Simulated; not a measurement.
# PbF6ZnAgBiLi2, LDA: a self-consistent calculation at fixed positions

Program: an electronic-structure code (development build), plane waves with its own PAW datasets. The cell is a stack of two films. It was generated, and needn't be a real material.

## Input

Lengths are in Å, energies in eV and positions fractional. Keys for the starting density, mixing and convergence are left out.

```yaml
crystal:
  lattice:
    - [4.890769, -0.039441, -0.041682]
    - [2.411226, 4.354461, -0.046211]
    - [-0.07403, -0.052028, 8.690363]
  atoms:
    - { symbol: Pb, position: [0.889219, 0.333519, 0.082697] }
    - { symbol: F, position: [0.568012, 0.358361, 0.223245] }
    - { symbol: F, position: [0.18555, 0.014084, 0.221481] }
    - { symbol: F, position: [0.923038, 0.64595, 0.227104] }
    - { symbol: F, position: [0.910105, 0.978199, 0.499751] }
    - { symbol: F, position: [0.252174, 0.338557, 0.503022] }
    - { symbol: F, position: [0.512403, 0.676531, 0.497433] }
    - { symbol: Zn, position: [0.210043, 0.679814, 0.369632] }
    - { symbol: Ag, position: [0.468701, 0.130467, 0.933507] }
    - { symbol: Bi, position: [0.448479, 0.143796, 0.643042] }
    - { symbol: Li, position: [0.102542, 0.790789, 0.841196] }
    - { symbol: Li, position: [0.770373, 0.483766, 0.721648] }
kpoints:
  mp_grid: { grid: [4, 4, 2], shift: [0.5, 0.5, 0.5] }
magnetization:
  spin_polarized: false
scf:
  occupations: { method: methfessel_paxton, width: 0.0548 }
  lower_state_search: "off"
hamiltonian:
  pseudopotentials: { kind: paw }
  xc: lda
basis:
  ecutwfc: 420
```

## Result

- Free energy: -39551.9747 eV per cell, -3295.9979 eV per atom (its zero depends on the PAW datasets)
- Energy extrapolated to zero smearing: -39551.9740 eV per cell
- Valence electrons: 108
- k-points at the start of the run: 16
- Spin: not polarised

Electrons near each atom are the smooth valence density's integral over a sphere (radii in Å: Pb 1.40, F 0.96, Zn 1.40, Ag 1.40, Bi 1.40, Li 1.40). The spheres may overlap, only waves up to 11 Å⁻¹ are summed, and the values aren't ionic charges.

| Atom | Electrons |
|---|---|
| Pb 1 | 12.43 |
| F 2 | 6.73 |
| F 3 | 6.74 |
| F 4 | 6.73 |
| F 5 | 6.68 |
| F 6 | 7.19 |
| F 7 | 6.70 |
| Zn 8 | 12.18 |
| Ag 9 | 18.14 |
| Bi 10 | 14.32 |
| Li 11 | 2.49 |
| Li 12 | 2.58 |

Long-wave Fourier components of the smooth valence density, as its integral over the cell times exp(-iG·r), in electrons:

| h k l | d, Å | Re | Im |
|---|---|---|---|
| 0 0 1 | 8.689 | -4.82 | -11.9 |
| 0 1 0 | 4.373 | 5.05 | -16.8 |
| 0 0 2 | 4.345 | 10.2 | -2.29 |
| 1 0 0 | 4.298 | -11.8 | -11.1 |
| 1 1 0 | 4.239 | -6.55 | 11.4 |
| 0 1 -1 | 3.925 | -6.65 | -32.2 |
| 0 1 1 | 3.888 | 15.5 | -4.27 |
| 1 0 -1 | 3.866 | 0.43 | 30.5 |
| 1 1 -1 | 3.841 | -2.55 | 9.74 |
| 1 0 1 | 3.838 | -1.91 | -7.20 |
| 1 1 1 | 3.779 | -17.3 | -25.6 |
| 0 1 -2 | 3.101 | 20.7 | -10.4 |
| 1 0 -2 | 3.070 | -20.1 | 3.08 |
| 1 1 -2 | 3.066 | 9.42 | -2.24 |

This state isn't known to be the ground state.
